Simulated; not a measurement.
# In2LiRu, PBE: a self-consistent calculation at fixed positions

Program: an electronic-structure code (development build), plane waves with its own PAW datasets. The cell is strained, with displaced atoms. It was generated, and needn't be a real material.

## Input

Lengths are in Å, energies in eV and positions fractional. Keys for the starting density, mixing and convergence are left out.

```yaml
crystal:
  lattice:
    - [0.099996, 3.223053, 3.141735]
    - [3.33193, 0.055231, 3.1865]
    - [3.361982, 3.297869, 0.02518]
  atoms:
    - { symbol: In, position: [0.25386, 0.249273, 0.247718] }
    - { symbol: In, position: [0.758195, 0.747859, 0.744857] }
    - { symbol: Li, position: [0.995912, 0.00883, 0.010848] }
    - { symbol: Ru, position: [0.486565, 0.531074, 0.481141] }
kpoints:
  mp_grid: { grid: [5, 5, 5], shift: [0.5, 0.0, 0.5] }
magnetization:
  spin_polarized: false
scf:
  occupations: { method: fermi_dirac }
  lower_state_search: "off"
hamiltonian:
  pseudopotentials: { kind: paw }
  xc: pbe
basis:
  ecutwfc: 420
```

## Result

- Free energy: -17279.4995 eV per cell, -4319.8749 eV per atom (its zero depends on the PAW datasets)
- Energy extrapolated to zero smearing: -17279.4620 eV per cell
- Valence electrons: 45
- k-points at the start of the run: 63
- Spin: not polarised

Electrons near each atom are the smooth valence density's integral over a sphere (radii in Å: In 1.40, Li 1.40, Ru 1.40). The spheres may overlap, only waves up to 11 Å⁻¹ are summed, and the values aren't ionic charges.

| Atom | Electrons |
|---|---|
| In 1 | 11.62 |
| In 2 | 11.62 |
| Li 3 | 2.93 |
| Ru 4 | 15.19 |

Long-wave Fourier components of the smooth valence density, as its integral over the cell times exp(-iG·r), in electrons:

| h k l | d, Å | Re | Im |
|---|---|---|---|
| 1 1 1 | 3.791 | -9.51 | -0.31 |
| 0 0 1 | 3.753 | -9.52 | -1.53 |
| 0 1 0 | 3.710 | -9.23 | 2.14 |
| 1 0 0 | 3.641 | -8.97 | -0.93 |
| 0 1 1 | 3.294 | -3.87 | -1.60 |
| 1 0 1 | 3.231 | -3.98 | 2.26 |
| 1 1 0 | 3.151 | -3.75 | -0.73 |
| 1 1 2 | 2.354 | 20.6 | 0.86 |
| 1 2 1 | 2.302 | 20.0 | -1.53 |
| 0 1 -1 | 2.264 | 19.4 | -2.28 |
| 1 -1 0 | 2.262 | 19.4 | 1.52 |
| 1 0 -1 | 2.253 | 19.5 | -0.77 |
| 2 1 1 | 2.248 | 19.5 | 0.04 |
| 1 2 2 | 2.008 | -4.46 | 0.08 |

This state isn't known to be the ground state.
